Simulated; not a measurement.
# BePd, a composed functional: a self-consistent calculation at fixed positions

Program: an electronic-structure code (development build), plane waves with its own PAW datasets. The cell is a known structure type with other elements put in, then strained and with its atoms displaced. It was generated, and needn't be a real material.

## Input

Lengths are in Å, energies in eV and positions fractional. Keys for the starting density, mixing and convergence are left out.

```yaml
crystal:
  lattice:
    - [2.701961, 0.001159, -0.006054]
    - [0.001159, 2.690712, 0.005064]
    - [-0.006054, 0.005064, 2.710453]
  atoms:
    - { symbol: Be, position: [0.912407, 0.89952, 0.949528] }
    - { symbol: Pd, position: [0.481375, 0.596078, 0.53125] }
kpoints:
  mp_grid: { grid: [7, 7, 7], shift: [0.5, 0.5, 0.0] }
magnetization:
  spin_polarized: false
scf:
  occupations: { method: fermi_dirac, width: 0.0348 }
  lower_state_search: "off"
hamiltonian:
  pseudopotentials: { kind: paw }
  xc: { exchange: pbe, correlation: pbe }
basis:
  ecutwfc: 420
```

## Result

- Free energy: -7065.0157 eV per cell, -3532.5078 eV per atom (its zero depends on the PAW datasets)
- Energy extrapolated to zero smearing: -7065.0147 eV per cell
- Valence electrons: 20
- k-points at the start of the run: 172
- Spin: not polarised

Electrons near each atom are the smooth valence density's integral over a sphere (radii in Å: Be 1.31, Pd 1.40). The spheres may overlap, only waves up to 11 Å⁻¹ are summed, and the values aren't ionic charges.

| Atom | Electrons |
|---|---|
| Be 1 | 3.76 |
| Pd 2 | 18.03 |

Long-wave Fourier components of the smooth valence density, as its integral over the cell times exp(-iG·r), in electrons:

| h k l | d, Å | Re | Im |
|---|---|---|---|
| 0 0 1 | 2.710 | -10.0 | 2.28 |
| 1 0 0 | 2.702 | -10.2 | -0.95 |
| 0 1 0 | 2.691 | -8.33 | 6.37 |
| 1 0 -1 | 1.918 | 6.56 | 2.12 |
| 0 1 1 | 1.913 | 4.72 | -4.87 |
| 1 0 1 | 1.909 | 6.77 | -0.51 |
| 1 1 0 | 1.907 | 5.96 | -3.16 |
| 0 1 -1 | 1.906 | 6.31 | -2.68 |
| 1 -1 0 | 1.906 | 5.16 | 4.47 |
| 1 -1 -1 | 1.563 | -2.91 | -3.69 |
| 1 1 -1 | 1.560 | -4.50 | 1.29 |
| 1 1 1 | 1.560 | -3.65 | 2.82 |
| 1 -1 1 | 1.555 | -4.04 | -2.31 |
| 0 0 2 | 1.355 | 2.85 | -1.25 |

This state isn't known to be the ground state.
